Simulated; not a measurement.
# Lu6Tl2, a composed functional: a self-consistent calculation at fixed positions

Program: an electronic-structure code (development build), plane waves with its own PAW datasets. The cell is a known structure type with other elements put in, at an estimated volume. It was generated, and needn't be a real material.

## Input

Lengths are in Å, energies in eV and positions fractional. Keys for the starting density, mixing and convergence are left out.

```yaml
crystal:
  lattice:
    - [0.0, 0.0, 7.091794]
    - [5.829351, -4.097581, 3.545897]
    - [5.829351, 4.097581, -3.545897]
  atoms:
    - { symbol: Lu, position: [0.0, 0.5, 0.5] }
    - { symbol: Lu, position: [0.5, 0.0, 0.5] }
    - { symbol: Lu, position: [0.0, 0.0, 0.5] }
    - { symbol: Lu, position: [0.5, 0.5, 0.0] }
    - { symbol: Lu, position: [0.0, 0.5, 0.0] }
    - { symbol: Tl, position: [0.5, 0.0, 0.0] }
    - { symbol: Tl, position: [0.0, 0.0, 0.0] }
    - { symbol: Lu, position: [0.5, 0.5, 0.5] }
kpoints:
  mp_grid: { grid: [2, 2, 2], shift: [0, 0, 0] }
magnetization:
  spin_polarized: false
scf:
  occupations: { method: fermi_dirac }
hamiltonian:
  pseudopotentials: { kind: paw }
  xc:
    exchange: hjs_pbesol
    correlation: pbesol
    exx: { coeff: 0.35, omega: 0.252 }
basis:
  ecutwfc: 420
```

## Result

The hybrid ran on the mesh above. Its free energy and density were then corrected to a 4×3×3 mesh, by adding the change that a PBEsol run showed between the two meshes.

- Free energy: -110633.6648 eV per cell, -13829.2081 eV per atom (its zero depends on the PAW datasets)
- Valence electrons: 176
- k-points at the start of the run: 5
- Spin: not polarised

Electrons near each atom are the smooth valence density's integral over a sphere (radii in Å: Lu 1.40, Tl 1.40). The spheres may overlap, only waves up to 11 Å⁻¹ are summed, and the values aren't ionic charges.

| Atom | Electrons |
|---|---|
| Lu 1 | 22.52 |
| Lu 2 | 22.52 |
| Lu 3 | 22.52 |
| Lu 4 | 22.52 |
| Lu 5 | 22.52 |
| Tl 6 | 11.15 |
| Tl 7 | 11.15 |
| Lu 8 | 22.52 |

Long-wave Fourier components of the smooth valence density, as its integral over the cell times exp(-iG·r), in electrons:

| h k l | d, Å | Re | Im |
|---|---|---|---|
| 0 0 1 | 6.705 | -22.7 | 0.00 |
| 0 1 0 | 6.705 | -22.7 | 0.00 |
| 0 1 1 | 5.829 | -22.4 | 0.00 |
| 0 1 -1 | 4.098 | -21.1 | 0.00 |
| 2 1 -1 | 3.546 | -20.6 | 0.00 |
| 0 1 2 | 3.511 | -20.5 | 0.00 |
| 0 2 1 | 3.511 | -20.5 | 0.00 |
| 0 0 2 | 3.352 | 124 | 0.00 |
| 0 2 0 | 3.352 | 124 | 0.00 |
| 2 0 -1 | 3.135 | -20.2 | 0.00 |
| 2 1 0 | 3.135 | -20.2 | 0.00 |
| 2 1 -2 | 3.135 | -20.2 | 0.00 |
| 2 2 -1 | 3.135 | -20.2 | 0.00 |
| 2 0 -2 | 3.030 | 116 | 0.00 |

This state isn't known to be the ground state.
